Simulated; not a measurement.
# MnO, PBE +U: a self-consistent calculation at fixed positions

Program: an electronic-structure code (development build), plane waves with its own PAW datasets. The cell is a known structure type with other elements put in, at an estimated volume. It was generated, and needn't be a real material.

## Input

Lengths are in Å, energies in eV and positions fractional. Keys for the starting density, mixing and convergence are left out.

```yaml
crystal:
  lattice:
    - [0.0, 2.26635655, 2.26635655]
    - [2.26635655, 0.0, 2.26635655]
    - [2.26635655, 2.26635655, 0.0]
  atoms:
    - { symbol: Mn, position: [0.0, 0.0, 0.0], spin: 5.0 }
    - { symbol: O, position: [0.5, 0.5, 0.5] }
kpoints:
  mp_grid: { grid: [7, 7, 7], shift: [0.0, 0.0, 0.0] }
magnetization:
  spin_polarized: true
scf:
  occupations: { method: fermi_dirac, width: 0.0716 }
hamiltonian:
  pseudopotentials: { kind: paw }
  xc: pbe
  hubbard:
    projectors: all-electron-ortho-atomic
    sites: [{ species: Mn, l: d, u_eff: 6.78 }]
basis:
  ecutwfc: 420
```

## Result

- Free energy: -4465.2481 eV per cell, -2232.6241 eV per atom (its zero depends on the PAW datasets)
- Energy extrapolated to zero smearing: -4465.2479 eV per cell
- Valence electrons: 21
- k-points at the start of the run: 20
- Spin: collinear
- Total spin moment of the cell: about 5.0 μB

Electrons near each atom are the smooth valence density's integral over a sphere (radii in Å: Mn 1.40, O 0.95). The spheres may overlap, only waves up to 11 Å⁻¹ are summed, and the values aren't ionic charges. The spin moments are the program's own, from other spheres that don't overlap.

| Atom | Electrons | Spin moment, μB |
|---|---|---|
| Mn 1 | 13.99 | 4.37 |
| O 2 | 5.67 | 0.11 |

Eigenvalues of the Hubbard occupation matrices (spin up; spin down):

- Mn 1 3d: 1.00 1.00 1.00 1.00 1.00; 0.02 0.02 0.02 0.07 0.07

Long-wave Fourier components of the smooth valence density, as its integral over the cell times exp(-iG·r), in electrons:

| h k l | d, Å | Re | Im |
|---|---|---|---|
| 0 0 1 | 2.617 | 5.37 | 0.00 |
| 0 1 0 | 2.617 | 5.37 | 0.00 |
| 1 0 0 | 2.617 | 5.37 | 0.00 |
| 1 1 1 | 2.617 | 5.37 | 0.00 |
| 0 1 1 | 2.266 | 12.1 | 0.00 |
| 1 0 1 | 2.266 | 12.1 | 0.00 |
| 1 1 0 | 2.266 | 12.1 | 0.00 |
| 0 1 -1 | 1.603 | 7.89 | 0.00 |
| 1 0 -1 | 1.603 | 7.89 | 0.00 |
| 1 1 2 | 1.603 | 7.89 | 0.00 |
| 1 2 1 | 1.603 | 7.89 | 0.00 |
| 1 -1 0 | 1.603 | 7.89 | 0.00 |
| 2 1 1 | 1.603 | 7.89 | 0.00 |
| 0 1 2 | 1.367 | 3.15 | 0.00 |

This state isn't known to be the ground state.
